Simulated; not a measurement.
# Rh3Nb, a composed functional: a self-consistent calculation at fixed positions

Program: an electronic-structure code (development build), plane waves with its own PAW datasets. The cell matches entry 1523501 of the Crystallography Open Database, at 1.040 times its volume per atom.

## Input

Lengths are in Å, energies in eV and positions fractional. Keys for the starting density, mixing and convergence are left out.

```yaml
crystal:
  lattice:
    - [3.916326, 0.0, 0.0]
    - [0.0, 3.916326, 0.0]
    - [0.0, 0.0, 3.916326]
  atoms:
    - { symbol: Rh, position: [0.0, 0.5, 0.5], spin: -1.0 }
    - { symbol: Rh, position: [0.5, 0.0, 0.5], spin: 1.0 }
    - { symbol: Rh, position: [0.5, 0.5, 0.0], spin: -1.0 }
    - { symbol: Nb, position: [0.0, 0.0, 0.0], spin: 1.0 }
kpoints:
  mp_grid: { grid: [3, 3, 3], shift: [0, 0, 0] }
magnetization:
  spin_polarized: true
scf:
  occupations: { method: fermi_dirac, width: 0.0824 }
hamiltonian:
  pseudopotentials: { kind: paw }
  xc:
    exchange: pbe
    correlation: pbe
    exx: [{ coeff: 0.316, omega: 1.126 }, { coeff: 0.048 }]
basis:
  ecutwfc: 420
```

## Result

The hybrid ran on the mesh above. Its free energy and density were then corrected to a 5×5×5 mesh, by adding the change that a PBE run showed between the two meshes.

- Free energy: -23773.7056 eV per cell, -5943.4264 eV per atom (its zero depends on the PAW datasets)
- Valence electrons: 64
- k-points at the start of the run: 6
- Spin: collinear
- Total spin moment of the cell: about -0.5 μB

Electrons near each atom are the smooth valence density's integral over a sphere (radii in Å: Rh 1.40, Nb 1.40). The spheres may overlap, only waves up to 11 Å⁻¹ are summed, and the values aren't ionic charges. The spin moments are the program's own, from other spheres that don't overlap.

| Atom | Electrons | Spin moment, μB |
|---|---|---|
| Rh 1 | 16.42 | -0.18 |
| Rh 2 | 16.42 | -0.18 |
| Rh 3 | 16.42 | -0.18 |
| Nb 4 | 11.30 | 0.07 |

Long-wave Fourier components of the smooth valence density, as its integral over the cell times exp(-iG·r), in electrons:

| h k l | d, Å | Re | Im |
|---|---|---|---|
| 0 0 1 | 3.916 | -4.28 | 0.00 |
| 0 1 0 | 3.916 | -4.28 | 0.00 |
| 1 0 0 | 3.916 | -4.28 | 0.00 |
| 0 1 1 | 2.769 | -3.87 | 0.00 |
| 0 1 -1 | 2.769 | -3.87 | 0.00 |
| 1 0 1 | 2.769 | -3.87 | 0.00 |
| 1 0 -1 | 2.769 | -3.87 | 0.00 |
| 1 1 0 | 2.769 | -3.87 | 0.00 |
| 1 -1 0 | 2.769 | -3.87 | 0.00 |
| 1 1 1 | 2.261 | 28.2 | 0.00 |
| 1 1 -1 | 2.261 | 28.2 | 0.00 |
| 1 -1 1 | 2.261 | 28.2 | 0.00 |
| 1 -1 -1 | 2.261 | 28.2 | 0.00 |
| 0 0 2 | 1.958 | 22.8 | 0.00 |

This state isn't known to be the ground state.
